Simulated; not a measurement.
# Ca2O10RbTa3, r2SCAN: a self-consistent calculation at fixed positions

Program: an electronic-structure code (development build), plane waves with its own PAW datasets. The cell is disordered. It was generated, and needn't be a real material.

## Input

Lengths are in Å, energies in eV and positions fractional. Keys for the starting density, mixing and convergence are left out.

```yaml
crystal:
  lattice:
    - [6.844046, -0.117104, -0.314692]
    - [-0.771096, 6.063829, 0.198991]
    - [-1.334948, -0.514134, 5.45569]
  atoms:
    - { symbol: Ca, position: [0.491656, 0.489788, 0.947277] }
    - { symbol: Ca, position: [0.413176, 0.797103, 0.310178] }
    - { symbol: O, position: [0.870242, 0.329907, 0.745412] }
    - { symbol: O, position: [0.815004, 0.386108, 0.127876] }
    - { symbol: O, position: [0.599136, 0.639112, 0.633097] }
    - { symbol: O, position: [0.752609, 0.610254, 0.456704] }
    - { symbol: O, position: [0.508018, 0.11934, 0.561174] }
    - { symbol: O, position: [0.811046, 0.351216, 0.425414] }
    - { symbol: O, position: [0.819515, 0.631482, 0.849538] }
    - { symbol: O, position: [0.128149, 0.8717, 0.400739] }
    - { symbol: O, position: [0.628132, 0.374755, 0.615653] }
    - { symbol: O, position: [0.699464, 0.199946, 0.874822] }
    - { symbol: Rb, position: [0.189235, 0.280712, 0.280504] }
    - { symbol: Ta, position: [0.802927, 0.877922, 0.166955] }
    - { symbol: Ta, position: [0.347699, 0.028918, 0.858593] }
    - { symbol: Ta, position: [0.090132, 0.615296, 0.678532] }
kpoints:
  mp_grid: { grid: [3, 3, 4], shift: [0.5, 0.0, 0.5] }
magnetization:
  spin_polarized: false
scf:
  occupations: { method: fermi_dirac }
  lower_state_search: "off"
hamiltonian:
  pseudopotentials: { kind: paw }
  xc: r2scan
basis:
  ecutwfc: 500
```

## Result

- Free energy: -42400.0852 eV per cell, -2650.0053 eV per atom (its zero depends on the PAW datasets)
- Energy extrapolated to zero smearing: -42399.8977 eV per cell
- Valence electrons: 128
- k-points at the start of the run: 18
- Spin: not polarised

Electrons near each atom are the smooth valence density's integral over a sphere (radii in Å: Ca 1.40, O 0.95, Rb 1.40, Ta 1.40). The spheres may overlap, only waves up to 11 Å⁻¹ are summed, and the values aren't ionic charges.

| Atom | Electrons |
|---|---|
| Ca 1 | 8.81 |
| Ca 2 | 8.79 |
| O 3 | 5.57 |
| O 4 | 5.50 |
| O 5 | 5.64 |
| O 6 | 5.60 |
| O 7 | 5.60 |
| O 8 | 5.51 |
| O 9 | 5.57 |
| O 10 | 5.64 |
| O 11 | 5.60 |
| O 12 | 5.51 |
| Rb 13 | 7.60 |
| Ta 14 | 10.77 |
| Ta 15 | 10.98 |
| Ta 16 | 10.96 |

Long-wave Fourier components of the smooth valence density, as its integral over the cell times exp(-iG·r), in electrons:

| h k l | d, Å | Re | Im |
|---|---|---|---|
| 1 0 0 | 6.496 | -7.87 | 17.6 |
| 0 1 0 | 6.036 | -12.9 | 3.03 |
| 0 0 1 | 5.401 | -6.03 | 9.19 |
| 1 0 -1 | 4.901 | -1.75 | 8.57 |
| 1 -1 0 | 4.820 | -12.1 | -21.4 |
| 0 1 -1 | 4.179 | -1.03 | 7.52 |
| 1 1 0 | 4.108 | -0.66 | -14.9 |
| 1 -1 -1 | 3.908 | -8.36 | 19.8 |
| 0 1 1 | 3.886 | 11.3 | -16.4 |
| 1 1 -1 | 3.708 | 3.03 | 4.52 |
| 1 0 1 | 3.668 | -4.93 | -4.01 |
| 1 -1 1 | 3.349 | 22.8 | -6.34 |
| 2 0 0 | 3.248 | -11.3 | 5.34 |
| 2 0 -1 | 3.221 | -12.0 | 7.39 |

This state isn't known to be the ground state.
